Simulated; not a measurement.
# Ni2F4, a composed functional: a self-consistent calculation at fixed positions

Program: an electronic-structure code (development build), plane waves with its own PAW datasets. The cell is a known structure type with other elements put in, at an estimated volume. It was generated, and needn't be a real material.

## Input

Lengths are in Å, energies in eV and positions fractional. Keys for the starting density, mixing and convergence are left out.

```yaml
crystal:
  lattice:
    - [4.688758, 0.0, 0.0]
    - [0.0, 4.688758, 0.0]
    - [0.0, 0.0, 3.174668]
  atoms:
    - { symbol: Ni, position: [0.0, 0.0, 0.0] }
    - { symbol: Ni, position: [0.5, 0.5, 0.5] }
    - { symbol: F, position: [0.30341, 0.30341, 0.0] }
    - { symbol: F, position: [0.19659, 0.80341, 0.5] }
    - { symbol: F, position: [0.69659, 0.69659, 0.0] }
    - { symbol: F, position: [0.80341, 0.19659, 0.5] }
kpoints:
  mp_grid: { grid: [4, 4, 6], shift: [0.5, 0.5, 0.5] }
magnetization:
  spin_polarized: false
scf:
  occupations: { method: fermi_dirac, width: 0.0609 }
  lower_state_search: "off"
hamiltonian:
  pseudopotentials: { kind: paw }
  xc:
    exchange: { pbe: { weight: 1.0, kappa: 0.901, mu: 0.1945 } }
    correlation: pbesol
basis:
  ecutwfc: 420
```

## Result

- Free energy: -14900.4873 eV per cell, -2483.4145 eV per atom (its zero depends on the PAW datasets)
- Energy extrapolated to zero smearing: -14900.4492 eV per cell
- Valence electrons: 64
- k-points at the start of the run: 9
- Spin: not polarised

Electrons near each atom are the smooth valence density's integral over a sphere (radii in Å: Ni 1.38, F 0.96). The spheres may overlap, only waves up to 11 Å⁻¹ are summed, and the values aren't ionic charges.

| Atom | Electrons |
|---|---|
| Ni 1 | 17.54 |
| Ni 2 | 17.54 |
| F 3 | 6.69 |
| F 4 | 6.69 |
| F 5 | 6.69 |
| F 6 | 6.69 |

Long-wave Fourier components of the smooth valence density, as its integral over the cell times exp(-iG·r), in electrons:

| h k l | d, Å | Re | Im |
|---|---|---|---|
| 1 1 0 | 3.316 | 30.4 | 0.00 |
| 1 -1 0 | 3.316 | 30.4 | 0.00 |
| 0 1 1 | 2.629 | 18.6 | 0.00 |
| 0 1 -1 | 2.629 | 18.6 | 0.00 |
| 1 0 1 | 2.629 | 18.6 | 0.00 |
| 1 0 -1 | 2.629 | 18.6 | 0.00 |
| 0 2 0 | 2.344 | 9.21 | 0.00 |
| 2 0 0 | 2.344 | 9.21 | 0.00 |
| 1 1 1 | 2.293 | -16.1 | 0.00 |
| 1 1 -1 | 2.293 | -16.1 | 0.00 |
| 1 -1 1 | 2.293 | 16.1 | 0.00 |
| 1 -1 -1 | 2.293 | 16.1 | 0.00 |
| 1 2 0 | 2.097 | 9.80 | 0.00 |
| 1 -2 0 | 2.097 | -9.80 | 0.00 |

This state isn't known to be the ground state.
